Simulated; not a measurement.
# V2Te2, r2SCAN: a self-consistent calculation at fixed positions

Program: an electronic-structure code (development build), plane waves with its own PAW datasets. The cell matches entry 9008924 of the Crystallography Open Database, at 0.995 times its volume per atom.

## Input

Lengths are in Å, energies in eV and positions fractional. Keys for the starting density, mixing and convergence are left out.

```yaml
crystal:
  lattice:
    - [1.967891, 3.408485, 0.0]
    - [-1.967891, 3.408485, 0.0]
    - [0.0, 0.0, 6.116336]
  atoms:
    - { symbol: V, position: [0.0, 0.0, 0.0] }
    - { symbol: V, position: [0.0, 0.0, 0.5] }
    - { symbol: Te, position: [0.33333, 0.33334, 0.25] }
    - { symbol: Te, position: [0.66666, 0.66667, 0.75] }
kpoints:
  mp_grid: { grid: [5, 5, 3], shift: [0.0, 0.0, 0.5] }
magnetization:
  spin_polarized: false
scf:
  occupations: { method: fermi_dirac }
  lower_state_search: "off"
hamiltonian:
  pseudopotentials: { kind: paw }
  xc: r2scan
basis:
  ecutwfc: 500
```

## Result

- Free energy: -19823.8053 eV per cell, -4955.9513 eV per atom (its zero depends on the PAW datasets)
- Energy extrapolated to zero smearing: -19823.6625 eV per cell
- Valence electrons: 58
- k-points at the start of the run: 10
- Spin: not polarised

Electrons near each atom are the smooth valence density's integral over a sphere (radii in Å: V 1.40, Te 1.40). The spheres may overlap, only waves up to 11 Å⁻¹ are summed, and the values aren't ionic charges.

| Atom | Electrons |
|---|---|
| V 1 | 12.13 |
| V 2 | 12.13 |
| Te 3 | 14.34 |
| Te 4 | 14.34 |

Long-wave Fourier components of the smooth valence density, as its integral over the cell times exp(-iG·r), in electrons:

| h k l | d, Å | Re | Im |
|---|---|---|---|
| 0 1 0 | 3.409 | 7.78 | 0.00 |
| 1 0 0 | 3.409 | 7.78 | 0.00 |
| 1 1 0 | 3.409 | 7.78 | 0.00 |
| 0 0 2 | 3.058 | -2.28 | 0.00 |
| 0 1 1 | 2.977 | -16.1 | 0.00 |
| 0 1 -1 | 2.977 | 16.1 | 0.00 |
| 1 0 1 | 2.977 | -16.1 | 0.00 |
| 1 0 -1 | 2.977 | 16.1 | 0.00 |
| 1 1 1 | 2.977 | 16.1 | 0.00 |
| 1 1 -1 | 2.977 | -16.1 | 0.00 |
| 0 1 2 | 2.276 | 20.1 | 0.00 |
| 0 1 -2 | 2.276 | 20.1 | 0.00 |
| 1 0 2 | 2.276 | 20.1 | 0.00 |
| 1 0 -2 | 2.276 | 20.1 | 0.00 |

This state isn't known to be the ground state.
